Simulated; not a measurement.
# H2S4, PBE: a self-consistent calculation at fixed positions

Program: an electronic-structure code (development build), plane waves with its own PAW datasets. The cell is a known structure type with other elements put in, then strained and with its atoms displaced. It was generated, and needn't be a real material.

## Input

Lengths are in Å, energies in eV and positions fractional. Keys for the starting density, mixing and convergence are left out.

```yaml
crystal:
  lattice:
    - [1.482404, 2.542479, -0.011111]
    - [-1.477726, 2.539778, 0.000345]
    - [-0.045031, -0.024434, 11.614183]
  atoms:
    - { symbol: H, position: [0.389037, 0.286861, 0.247872] }
    - { symbol: H, position: [0.658878, 0.645235, 0.760323] }
    - { symbol: S, position: [0.338002, 0.32579, 0.631141] }
    - { symbol: S, position: [0.689711, 0.657337, 0.11703] }
    - { symbol: S, position: [0.324106, 0.304361, 0.86839] }
    - { symbol: S, position: [0.689487, 0.631766, 0.375911] }
kpoints:
  mp_grid: { grid: [7, 7, 2], shift: [0.5, 0.5, 0.5] }
magnetization:
  spin_polarized: false
scf:
  occupations: { method: fermi_dirac }
  lower_state_search: "off"
hamiltonian:
  pseudopotentials: { kind: paw }
  xc: pbe
basis:
  ecutwfc: 420
```

## Result

- Free energy: -3632.4914 eV per cell, -605.4152 eV per atom (its zero depends on the PAW datasets)
- Energy extrapolated to zero smearing: -3632.4173 eV per cell
- Valence electrons: 26
- k-points at the start of the run: 49
- Spin: not polarised

Electrons near each atom are the smooth valence density's integral over a sphere (radii in Å: H 0.66, S 1.32). The spheres may overlap, only waves up to 11 Å⁻¹ are summed, and the values aren't ionic charges.

| Atom | Electrons |
|---|---|
| H 1 | 0.42 |
| H 2 | 0.45 |
| S 3 | 4.88 |
| S 4 | 4.88 |
| S 5 | 4.93 |
| S 6 | 4.88 |

Long-wave Fourier components of the smooth valence density, as its integral over the cell times exp(-iG·r), in electrons:

| h k l | d, Å | Re | Im |
|---|---|---|---|
| 0 0 1 | 11.614 | 0.23 | 0.53 |
| 0 0 2 | 5.807 | -1.88 | 0.10 |
| 0 0 3 | 3.871 | 0.17 | -1.01 |
| 0 0 4 | 2.904 | -8.22 | -0.57 |
| 1 0 0 | 2.560 | -3.65 | 0.35 |
| 0 1 0 | 2.556 | -3.98 | -0.48 |
| 1 1 0 | 2.541 | -4.23 | -0.33 |
| 1 0 -1 | 2.505 | -3.65 | 0.27 |
| 0 1 1 | 2.498 | 3.58 | 0.41 |
| 1 0 1 | 2.495 | 3.72 | -0.21 |
| 0 1 -1 | 2.494 | -3.06 | -0.15 |
| 1 1 -1 | 2.485 | 2.71 | 0.15 |
| 1 1 1 | 2.480 | -3.51 | -0.39 |
| 1 0 -2 | 2.350 | 0.58 | 0.19 |

This state isn't known to be the ground state.
